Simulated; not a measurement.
# MgAlF5, a composed functional: a self-consistent calculation at fixed positions

Program: an electronic-structure code (development build), plane waves with its own PAW datasets. The cell is strained, with displaced atoms. It was generated, and needn't be a real material.

## Input

Lengths are in Å, energies in eV and positions fractional. Keys for the starting density, mixing and convergence are left out.

```yaml
crystal:
  lattice:
    - [0.006583, 0.009928, 3.435313]
    - [3.518957, -2.97857, 1.71583]
    - [3.524495, 2.992959, -1.702325]
  atoms:
    - { symbol: Mg, position: [0.04315, 0.020427, 0.041139] }
    - { symbol: Al, position: [0.009128, 0.490961, 0.489592] }
    - { symbol: F, position: [0.025448, 0.704752, 0.732664] }
    - { symbol: F, position: [0.009713, 0.236594, 0.247895] }
    - { symbol: F, position: [0.474747, 0.503669, 0.501734] }
    - { symbol: F, position: [0.638276, 0.806136, 0.218995] }
    - { symbol: F, position: [0.316655, 0.198445, 0.822393] }
kpoints:
  mp_grid: { grid: [6, 4, 4], shift: [0.0, 0.0, 0.5] }
magnetization:
  spin_polarized: false
scf:
  occupations: { method: fermi_dirac }
  lower_state_search: "off"
hamiltonian:
  pseudopotentials: { kind: paw }
  xc: { exchange: r2scan, correlation: pbesol }
basis:
  ecutwfc: 500
```

## Result

- Free energy: -6536.7384 eV per cell, -933.8198 eV per atom (its zero depends on the PAW datasets)
- Energy extrapolated to zero smearing: -6536.7384 eV per cell
- Valence electrons: 48
- k-points at the start of the run: 48
- Spin: not polarised

Electrons near each atom are the smooth valence density's integral over a sphere (radii in Å: Mg 1.40, Al 1.40, F 0.96). The spheres may overlap, only waves up to 11 Å⁻¹ are summed, and the values aren't ionic charges.

| Atom | Electrons |
|---|---|
| Mg 1 | 11.59 |
| Al 2 | 6.38 |
| F 3 | 6.90 |
| F 4 | 7.03 |
| F 5 | 6.95 |
| F 6 | 6.89 |
| F 7 | 6.84 |

Long-wave Fourier components of the smooth valence density, as its integral over the cell times exp(-iG·r), in electrons:

| h k l | d, Å | Re | Im |
|---|---|---|---|
| 0 0 1 | 4.568 | 3.73 | -2.58 |
| 0 1 0 | 4.550 | 3.48 | -1.21 |
| 0 1 1 | 3.522 | 13.8 | -7.60 |
| 1 1 0 | 3.092 | 0.17 | -3.47 |
| 1 0 -1 | 3.083 | 0.56 | -1.87 |
| 0 1 -1 | 2.991 | 15.3 | 1.19 |
| 1 0 0 | 2.986 | 6.87 | -4.90 |
| 1 1 -1 | 2.971 | 11.9 | -2.02 |
| 0 0 2 | 2.284 | -6.16 | -2.48 |
| 1 1 1 | 2.284 | -13.6 | -5.76 |
| 0 2 0 | 2.275 | -4.91 | -4.90 |
| 1 2 0 | 2.272 | -9.01 | -6.26 |
| 1 -1 -1 | 2.272 | -11.6 | 1.62 |
| 1 0 -2 | 2.270 | -8.05 | 2.49 |

This state isn't known to be the ground state.
